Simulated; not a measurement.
# Cr2O8Cu4, PBE +U: a self-consistent calculation at fixed positions

Program: an electronic-structure code (development build), plane waves with its own PAW datasets. The cell is a known structure type with other elements put in, at an estimated volume. It was generated, and needn't be a real material.

## Input

Lengths are in Å, energies in eV and positions fractional. Keys for the starting density, mixing and convergence are left out.

```yaml
crystal:
  lattice:
    - [0.0, 4.08408427, 4.08408427]
    - [4.08408427, 0.0, 4.08408427]
    - [4.08408427, 4.08408427, 0.0]
  atoms:
    - { symbol: Cr, position: [0.0, 0.0, 0.0] }
    - { symbol: Cr, position: [0.25, 0.25, 0.25] }
    - { symbol: O, position: [0.382, 0.382, 0.382] }
    - { symbol: O, position: [0.396, 0.868, 0.868] }
    - { symbol: O, position: [0.382, 0.382, 0.854] }
    - { symbol: O, position: [0.868, 0.396, 0.868] }
    - { symbol: O, position: [0.854, 0.382, 0.382] }
    - { symbol: O, position: [0.868, 0.868, 0.868] }
    - { symbol: O, position: [0.382, 0.854, 0.382] }
    - { symbol: O, position: [0.868, 0.868, 0.396] }
    - { symbol: Cu, position: [0.625, 0.625, 0.625] }
    - { symbol: Cu, position: [0.125, 0.625, 0.625] }
    - { symbol: Cu, position: [0.625, 0.625, 0.125] }
    - { symbol: Cu, position: [0.625, 0.125, 0.625] }
kpoints:
  mp_grid: { grid: [4, 4, 4], shift: [0.0, 0.0, 0.0] }
magnetization:
  spin_polarized: true
scf:
  occupations: { method: fermi_dirac, width: 0.0582 }
hamiltonian:
  pseudopotentials: { kind: paw }
  xc: pbe
  hubbard:
    projectors: all-electron-ortho-atomic
    sites:
      - { species: Cr, l: d, u: 4.15, j: 0.89 }
      - { species: Cu, l: d, u: 3.43, j: 0.48 }
basis:
  ecutwfc: 420
```

## Result

- Free energy: -37781.0165 eV per cell, -2698.6440 eV per atom (its zero depends on the PAW datasets)
- Energy extrapolated to zero smearing: -37780.9877 eV per cell
- Valence electrons: 152
- k-points at the start of the run: 8
- Spin: collinear
- Total spin moment of the cell: about 0.0 μB

Electrons near each atom are the smooth valence density's integral over a sphere (radii in Å: Cr 1.40, O 0.95, Cu 1.40). The spheres may overlap, only waves up to 11 Å⁻¹ are summed, and the values aren't ionic charges. The spin moments are the program's own, from other spheres that don't overlap.

| Atom | Electrons | Spin moment, μB |
|---|---|---|
| Cr 1 | 14.26 | 1.99 |
| Cr 2 | 14.26 | 1.99 |
| O 3 | 5.70 | -0.28 |
| O 4 | 5.70 | -0.28 |
| O 5 | 5.70 | -0.28 |
| O 6 | 5.70 | -0.28 |
| O 7 | 5.70 | -0.28 |
| O 8 | 5.70 | -0.28 |
| O 9 | 5.70 | -0.28 |
| O 10 | 5.70 | -0.28 |
| Cu 11 | 19.40 | -0.66 |
| Cu 12 | 19.40 | -0.66 |
| Cu 13 | 19.40 | -0.66 |
| Cu 14 | 19.40 | -0.66 |

Long-wave Fourier components of the smooth valence density, as its integral over the cell times exp(-iG·r), in electrons:

| h k l | d, Å | Re | Im |
|---|---|---|---|
| 0 0 1 | 4.716 | -14.2 | 14.2 |
| 0 1 0 | 4.716 | -14.2 | 14.2 |
| 1 0 0 | 4.716 | -14.2 | 14.2 |
| 1 1 1 | 4.716 | -14.2 | -14.2 |
| 0 1 -1 | 2.888 | 18.2 | 0.00 |
| 1 0 -1 | 2.888 | 18.2 | 0.00 |
| 1 1 2 | 2.888 | 18.2 | 0.00 |
| 1 2 1 | 2.888 | 18.2 | 0.00 |
| 1 -1 0 | 2.888 | 18.2 | 0.00 |
| 2 1 1 | 2.888 | 18.2 | 0.00 |
| 0 1 2 | 2.463 | 26.2 | 26.2 |
| 0 2 1 | 2.463 | 26.2 | 26.2 |
| 1 0 2 | 2.463 | 26.2 | 26.2 |
| 1 1 -1 | 2.463 | 26.2 | -26.2 |

This state isn't known to be the ground state.
